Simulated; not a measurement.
# Ba2Si2Zn2, BLYP: a self-consistent calculation at fixed positions

Program: an electronic-structure code (development build), plane waves with its own PAW datasets. The cell is strained, with displaced atoms. It was generated, and needn't be a real material.

## Input

Lengths are in Å, energies in eV and positions fractional. Keys for the starting density, mixing and convergence are left out.

```yaml
crystal:
  lattice:
    - [2.287635, 3.941042, -0.019739]
    - [-2.175233, 3.876147, 0.042799]
    - [-0.138033, 0.029386, 9.80348]
  atoms:
    - { symbol: Ba, position: [0.988682, 0.996858, 0.00103] }
    - { symbol: Ba, position: [0.017108, 0.970167, 0.48783] }
    - { symbol: Si, position: [0.337698, 0.334554, 0.24286] }
    - { symbol: Si, position: [0.667575, 0.682507, 0.748163] }
    - { symbol: Zn, position: [0.351479, 0.324202, 0.719743] }
    - { symbol: Zn, position: [0.652501, 0.681383, 0.263985] }
kpoints:
  mp_grid: { grid: [5, 5, 2], shift: [0.0, 0.5, 0.5] }
magnetization:
  spin_polarized: false
scf:
  occupations: { method: fermi_dirac }
  lower_state_search: "off"
hamiltonian:
  pseudopotentials: { kind: paw }
  xc: blyp
basis:
  ecutwfc: 420
```

## Result

- Free energy: -19874.8517 eV per cell, -3312.4753 eV per atom (its zero depends on the PAW datasets)
- Energy extrapolated to zero smearing: -19874.8248 eV per cell
- Valence electrons: 52
- k-points at the start of the run: 25
- Spin: not polarised

Electrons near each atom are the smooth valence density's integral over a sphere (radii in Å: Ba 1.40, Si 1.40, Zn 1.40). The spheres may overlap, only waves up to 11 Å⁻¹ are summed, and the values aren't ionic charges.

| Atom | Electrons |
|---|---|
| Ba 1 | 7.36 |
| Ba 2 | 7.37 |
| Si 3 | 3.21 |
| Si 4 | 3.16 |
| Zn 5 | 11.24 |
| Zn 6 | 11.26 |

Long-wave Fourier components of the smooth valence density, as the integral over the cell of the density times exp(-iG·r), in electrons:

| h k l | d, Å | Re | Im |
|---|---|---|---|
| 0 0 1 | 9.800 | -3.06 | -0.89 |
| 0 0 2 | 4.900 | -12.5 | -1.45 |
| 1 0 0 | 3.923 | -3.20 | -0.02 |
| 1 1 0 | 3.907 | -1.20 | 1.31 |
| 0 1 0 | 3.826 | -0.22 | 1.26 |
| 1 0 -1 | 3.669 | -10.3 | 1.93 |
| 1 1 1 | 3.638 | -11.9 | -0.77 |
| 1 1 -1 | 3.621 | 14.2 | -0.69 |
| 1 0 1 | 3.615 | 13.3 | 1.05 |
| 0 1 1 | 3.598 | 14.6 | -0.44 |
| 0 1 -1 | 3.531 | -12.2 | 0.41 |
| 0 0 3 | 3.267 | 7.07 | 0.12 |
| 1 0 -2 | 3.095 | 21.9 | -2.27 |
| 1 1 2 | 3.065 | 20.3 | 1.92 |

This state isn't known to be the ground state.
